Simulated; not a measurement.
# Li4V4O12, PBE +U: a self-consistent calculation at fixed positions

Program: an electronic-structure code (development build), plane waves with its own PAW datasets. The cell is a known structure type with other elements put in, at an estimated volume. It was generated, and needn't be a real material.

## Input

Lengths are in Å, energies in eV and positions fractional. Keys for the starting density, mixing and convergence are left out.

```yaml
crystal:
  lattice:
    - [0.0, 8.91837188, 0.0]
    - [-2.57451267, 1.48639831, 4.53271421]
    - [2.57451267, 1.48639831, 4.53271421]
  atoms:
    - { symbol: Li, position: [0.35575, 0.93275, 0.93275] }
    - { symbol: Li, position: [0.85575, 0.43275, 0.43275] }
    - { symbol: Li, position: [0.10575, 0.68275, 0.68275] }
    - { symbol: Li, position: [0.60575, 0.18275, 0.18275] }
    - { symbol: V, position: [0.49365, 0.51905, 0.51905] }
    - { symbol: V, position: [0.99365, 0.01905, 0.01905] }
    - { symbol: V, position: [0.24365, 0.26905, 0.26905] }
    - { symbol: V, position: [0.74365, 0.76905, 0.76905] }
    - { symbol: O, position: [0.1264, 0.2357, 0.0142] }
    - { symbol: O, position: [0.6264, 0.7357, 0.5142] }
    - { symbol: O, position: [0.31895, 0.82165, 0.42825] }
    - { symbol: O, position: [0.81895, 0.32165, 0.92825] }
    - { symbol: O, position: [0.4297, 0.3175, 0.9324] }
    - { symbol: O, position: [0.9297, 0.8175, 0.4324] }
    - { symbol: O, position: [0.1797, 0.6824, 0.0675] }
    - { symbol: O, position: [0.6797, 0.1824, 0.5675] }
    - { symbol: O, position: [0.3764, 0.2642, 0.4857] }
    - { symbol: O, position: [0.8764, 0.7642, 0.9857] }
    - { symbol: O, position: [0.06895, 0.17825, 0.57165] }
    - { symbol: O, position: [0.56895, 0.67825, 0.07165] }
kpoints:
  mp_grid: { grid: [2, 4, 4], shift: [0.5, 0.0, 0.0] }
magnetization:
  spin_polarized: false
scf:
  occupations: { method: fermi_dirac }
hamiltonian:
  pseudopotentials: { kind: paw }
  xc: pbe
  hubbard:
    projectors: all-electron-ortho-atomic
    sites: [{ species: V, l: d, u_eff: 3.58 }]
basis:
  ecutwfc: 420
```

## Result

- Free energy: -19276.1291 eV per cell, -963.8065 eV per atom (its zero depends on the PAW datasets)
- Energy extrapolated to zero smearing: -19276.1281 eV per cell
- Valence electrons: 136
- k-points at the start of the run: 10
- Spin: not polarised

Electrons near each atom are the smooth valence density's integral over a sphere (radii in Å: Li 1.40, V 1.40, O 0.95). The spheres may overlap, only waves up to 11 Å⁻¹ are summed, and the values aren't ionic charges.

| Atom | Electrons |
|---|---|
| Li 1 | 3.04 |
| Li 2 | 3.04 |
| Li 3 | 3.04 |
| Li 4 | 3.04 |
| V 5 | 13.05 |
| V 6 | 13.05 |
| V 7 | 13.05 |
| V 8 | 13.05 |
| O 9 | 5.65 |
| O 10 | 5.65 |
| O 11 | 5.65 |
| O 12 | 5.65 |
| O 13 | 5.65 |
| O 14 | 5.65 |
| O 15 | 5.65 |
| O 16 | 5.65 |
| O 17 | 5.65 |
| O 18 | 5.65 |
| O 19 | 5.65 |
| O 20 | 5.65 |

Eigenvalues of the Hubbard occupation matrices (for one spin):

- V 5 3d: 0.26 0.26 0.28 0.37 0.37
- V 6 3d: 0.26 0.26 0.28 0.37 0.37
- V 7 3d: 0.26 0.26 0.28 0.37 0.37
- V 8 3d: 0.26 0.26 0.28 0.37 0.37

Long-wave Fourier components of the smooth valence density, as the integral over the cell of the density times exp(-iG·r), in electrons:

| h k l | d, Å | Re | Im |
|---|---|---|---|
| 2 1 1 | 3.729 | 39.7 | -1.49 |
| 1 -1 0 | 3.729 | 39.7 | 1.49 |
| 1 0 -1 | 3.729 | 39.7 | 1.49 |
| 1 2 1 | 2.704 | 23.3 | -14.8 |
| 1 1 2 | 2.704 | 23.3 | -14.8 |
| 2 -1 -1 | 2.704 | 23.3 | 14.8 |
| 0 1 -1 | 2.575 | 13.8 | 0.00 |
| 3 1 0 | 2.575 | 13.8 | 0.00 |
| 3 0 1 | 2.575 | 13.8 | 0.00 |
| 0 2 2 | 2.266 | -20.3 | -5.61 |
| 3 1 2 | 2.239 | -31.4 | -0.09 |
| 3 2 1 | 2.239 | 31.4 | 0.09 |
| 0 2 0 | 2.239 | -31.4 | -0.09 |
| 0 0 2 | 2.239 | 31.4 | 0.09 |

This state isn't known to be the ground state.
